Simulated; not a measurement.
# Br8PdZn2Rb2, a composed functional: a self-consistent calculation at fixed positions

Program: an electronic-structure code (development build), plane waves with its own PAW datasets. The cell is a known structure type with other elements put in, at an estimated volume. It was generated, and needn't be a real material.

## Input

Lengths are in Å, energies in eV and positions fractional. Keys for the starting density, mixing and convergence are left out.

```yaml
crystal:
  lattice:
    - [5.826336, 3.488821, 0.0]
    - [5.826336, -3.488821, 0.0]
    - [3.36201, 0.0, -9.494018]
  atoms:
    - { symbol: Br, position: [0.9144, 0.9144, 0.695] }
    - { symbol: Br, position: [0.0856, 0.0856, 0.305] }
    - { symbol: Pd, position: [0.0, 0.0, 0.0] }
    - { symbol: Br, position: [0.3484, 0.3484, 0.4979] }
    - { symbol: Br, position: [0.6516, 0.6516, 0.5021] }
    - { symbol: Br, position: [0.8968, 0.373, 0.8663] }
    - { symbol: Br, position: [0.627, 0.1032, 0.1337] }
    - { symbol: Br, position: [0.1032, 0.627, 0.1337] }
    - { symbol: Br, position: [0.373, 0.8968, 0.8663] }
    - { symbol: Zn, position: [0.1321, 0.1321, 0.6074] }
    - { symbol: Zn, position: [0.8679, 0.8679, 0.3926] }
    - { symbol: Rb, position: [0.3973, 0.3973, 0.8335] }
    - { symbol: Rb, position: [0.6027, 0.6027, 0.1665] }
kpoints:
  mp_grid: { grid: [3, 3, 2], shift: [0.0, 0.0, 0.5] }
magnetization:
  spin_polarized: false
scf:
  occupations: { method: fermi_dirac }
  lower_state_search: "off"
hamiltonian:
  pseudopotentials: { kind: paw }
  xc:
    exchange: { pbe: { weight: 1.0, kappa: 0.813, mu: 0.1225 } }
    correlation: lda
basis:
  ecutwfc: 420
```

## Result

- Free energy: -42233.3990 eV per cell, -3248.7230 eV per atom (its zero depends on the PAW datasets)
- Energy extrapolated to zero smearing: -42233.3989 eV per cell
- Valence electrons: 116
- k-points at the start of the run: 6
- Spin: not polarised

Electrons near each atom are the smooth valence density's integral over a sphere (radii in Å: Br 1.40, Pd 1.40, Zn 1.40, Rb 1.40). The spheres may overlap, only waves up to 11 Å⁻¹ are summed, and the values aren't ionic charges.

| Atom | Electrons |
|---|---|
| Br 1 | 6.07 |
| Br 2 | 6.07 |
| Pd 3 | 17.56 |
| Br 4 | 6.08 |
| Br 5 | 6.08 |
| Br 6 | 6.19 |
| Br 7 | 6.19 |
| Br 8 | 6.19 |
| Br 9 | 6.19 |
| Zn 10 | 10.96 |
| Zn 11 | 10.96 |
| Rb 12 | 7.46 |
| Rb 13 | 7.46 |

Long-wave Fourier components of the smooth valence density, as its integral over the cell times exp(-iG·r), in electrons:

| h k l | d, Å | Re | Im |
|---|---|---|---|
| 0 0 1 | 9.494 | 7.44 | 0.00 |
| 0 1 0 | 5.890 | 23.2 | 0.00 |
| 1 0 0 | 5.890 | 23.2 | 0.00 |
| 1 1 1 | 5.639 | 28.0 | 0.00 |
| 1 1 0 | 5.492 | 16.4 | 0.00 |
| 0 1 1 | 5.462 | 15.2 | 0.00 |
| 1 0 1 | 5.462 | 15.2 | 0.00 |
| 0 0 2 | 4.747 | 13.1 | 0.00 |
| 0 1 -1 | 4.646 | -8.97 | 0.00 |
| 1 0 -1 | 4.646 | -8.97 | 0.00 |
| 1 1 2 | 4.389 | 0.59 | 0.00 |
| 1 1 -1 | 4.187 | 8.94 | 0.00 |
| 0 1 2 | 4.069 | 6.57 | 0.00 |
| 1 0 2 | 4.069 | 6.57 | 0.00 |

This state isn't known to be the ground state.
